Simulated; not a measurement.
# Os3Tb3Ga9, PBE: a self-consistent calculation at fixed positions

Program: an electronic-structure code (development build), plane waves with its own PAW datasets. The cell is strained, with displaced atoms. It was generated, and needn't be a real material.

## Input

Lengths are in Å, energies in eV and positions fractional. Keys for the starting density, mixing and convergence are left out.

```yaml
crystal:
  lattice:
    - [6.611162, -0.035776, -0.030076]
    - [-0.035776, 6.543525, -0.03487]
    - [-0.030076, -0.03487, 6.454447]
  atoms:
    - { symbol: Os, position: [0.003931, 0.532932, 0.514664] }
    - { symbol: Os, position: [0.505381, 0.998024, 0.486599] }
    - { symbol: Os, position: [0.477532, 0.472408, 0.004744] }
    - { symbol: Tb, position: [0.48942, 0.977553, 0.037318] }
    - { symbol: Tb, position: [0.01072, 0.504578, 0.069551] }
    - { symbol: Tb, position: [0.980955, 0.980261, 0.469463] }
    - { symbol: Ga, position: [0.029644, 0.008596, 0.993045] }
    - { symbol: Ga, position: [0.277629, 0.279489, 0.295833] }
    - { symbol: Ga, position: [0.719561, 0.298309, 0.297747] }
    - { symbol: Ga, position: [0.685681, 0.694598, 0.317191] }
    - { symbol: Ga, position: [0.300181, 0.728273, 0.288546] }
    - { symbol: Ga, position: [0.287132, 0.736496, 0.713181] }
    - { symbol: Ga, position: [0.674659, 0.730833, 0.738146] }
    - { symbol: Ga, position: [0.71995, 0.302461, 0.701627] }
    - { symbol: Ga, position: [0.275843, 0.287356, 0.69757] }
kpoints:
  mp_grid: { grid: [3, 3, 3], shift: [0.0, 0.0, 0.0] }
magnetization:
  spin_polarized: false
scf:
  occupations: { method: fermi_dirac }
  lower_state_search: "off"
hamiltonian:
  pseudopotentials: { kind: paw }
  xc: pbe
basis:
  ecutwfc: 420
```

## Result

- Free energy: -98021.7781 eV per cell, -6534.7852 eV per atom (its zero depends on the PAW datasets)
- Energy extrapolated to zero smearing: -98020.5929 eV per cell
- Valence electrons: 222
- k-points at the start of the run: 14
- Spin: not polarised

Electrons near each atom are the smooth valence density's integral over a sphere (radii in Å: Os 1.40, Tb 1.40, Ga 1.40). The spheres may overlap, only waves up to 11 Å⁻¹ are summed, and the values aren't ionic charges.

| Atom | Electrons |
|---|---|
| Os 1 | 14.78 |
| Os 2 | 14.90 |
| Os 3 | 14.73 |
| Tb 4 | 17.03 |
| Tb 5 | 17.00 |
| Tb 6 | 16.98 |
| Ga 7 | 11.82 |
| Ga 8 | 12.24 |
| Ga 9 | 12.24 |
| Ga 10 | 12.34 |
| Ga 11 | 12.41 |
| Ga 12 | 12.20 |
| Ga 13 | 12.13 |
| Ga 14 | 12.05 |
| Ga 15 | 12.09 |

Long-wave Fourier components of the smooth valence density, as its integral over the cell times exp(-iG·r), in electrons:

| h k l | d, Å | Re | Im |
|---|---|---|---|
| 1 0 0 | 6.611 | -10.6 | -5.77 |
| 0 1 0 | 6.543 | -5.67 | 5.70 |
| 0 0 1 | 6.454 | -12.6 | -13.2 |
| 1 -1 0 | 4.676 | -12.9 | 1.01 |
| 1 0 -1 | 4.640 | -10.9 | -4.58 |
| 1 1 0 | 4.625 | -11.4 | -5.39 |
| 0 1 -1 | 4.620 | -8.81 | -2.93 |
| 1 0 1 | 4.597 | -12.1 | -10.0 |
| 0 1 1 | 4.570 | -11.0 | -1.68 |
| 1 -1 1 | 3.789 | 1.64 | 7.84 |
| 1 1 -1 | 3.785 | 3.42 | -9.11 |
| 1 -1 -1 | 3.784 | 4.47 | -4.40 |
| 1 1 1 | 3.735 | 2.42 | 1.01 |
| 2 0 0 | 3.305 | 11.0 | -4.42 |

This state isn't known to be the ground state.
